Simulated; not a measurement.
# Ag2As4, a composed functional: a self-consistent calculation at fixed positions

Program: an electronic-structure code (development build), plane waves with its own PAW datasets. The cell is a known structure type with other elements put in, at an estimated volume, with no exact symmetry. It was generated, and needn't be a real material.

## Input

Lengths are in Å, energies in eV and positions fractional. Keys for the starting density, mixing and convergence are left out.

```yaml
crystal:
  lattice:
    - [-0.03987463, 4.01259635, -0.03927807]
    - [4.04769049, -0.03987463, 0.03785358]
    - [1.93838244, 2.05435154, -6.9468807]
  atoms:
    - { symbol: Ag, position: [0.99705, 0.017194, 0.986389] }
    - { symbol: Ag, position: [0.787114, 0.242766, 0.448149] }
    - { symbol: As, position: [0.41686, 0.385709, 0.192992] }
    - { symbol: As, position: [0.209458, 0.591483, 0.652325] }
    - { symbol: As, position: [0.341006, 0.870895, 0.300288] }
    - { symbol: As, position: [0.520304, 0.614709, 0.858075] }
kpoints:
  mp_grid: { grid: [5, 5, 3], shift: [0.0, 0.5, 0.5] }
magnetization:
  spin_polarized: false
scf:
  occupations: { method: fermi_dirac, width: 0.1267 }
  lower_state_search: "off"
hamiltonian:
  pseudopotentials: { kind: paw }
  xc: { exchange: r2scan, correlation: pbesol }
basis:
  ecutwfc: 500
```

## Result

- Free energy: -34700.0743 eV per cell, -5783.3457 eV per atom (its zero depends on the PAW datasets)
- Energy extrapolated to zero smearing: -34700.0141 eV per cell
- Valence electrons: 98
- k-points at the start of the run: 38
- Spin: not polarised

Electrons near each atom are the smooth valence density's integral over a sphere (radii in Å: Ag 1.40, As 1.40). The spheres may overlap, only waves up to 11 Å⁻¹ are summed, and the values aren't ionic charges.

| Atom | Electrons |
|---|---|
| Ag 1 | 18.00 |
| Ag 2 | 18.03 |
| As 3 | 14.83 |
| As 4 | 14.17 |
| As 5 | 14.74 |
| As 6 | 14.28 |

Long-wave Fourier components of the smooth valence density, as its integral over the cell times exp(-iG·r), in electrons:

| h k l | d, Å | Re | Im |
|---|---|---|---|
| 0 0 1 | 6.944 | 2.11 | -8.01 |
| 0 1 0 | 3.905 | -3.82 | -1.60 |
| 1 0 1 | 3.874 | -1.10 | 4.04 |
| 0 1 1 | 3.866 | -6.19 | -4.78 |
| 1 0 0 | 3.834 | -6.71 | -10.6 |
| 0 0 2 | 3.472 | 1.60 | 10.5 |
| 0 1 -1 | 3.075 | 20.5 | 18.7 |
| 1 0 2 | 3.061 | 10.8 | 18.1 |
| 0 1 2 | 3.019 | 15.3 | -3.35 |
| 1 0 -1 | 3.003 | 2.53 | -11.9 |
| 1 -1 0 | 2.877 | 1.27 | 13.2 |
| 1 1 1 | 2.821 | 0.55 | -3.07 |
| 1 -1 1 | 2.684 | 25.2 | 3.11 |
| 1 -1 -1 | 2.633 | 47.7 | -7.00 |

This state isn't known to be the ground state.
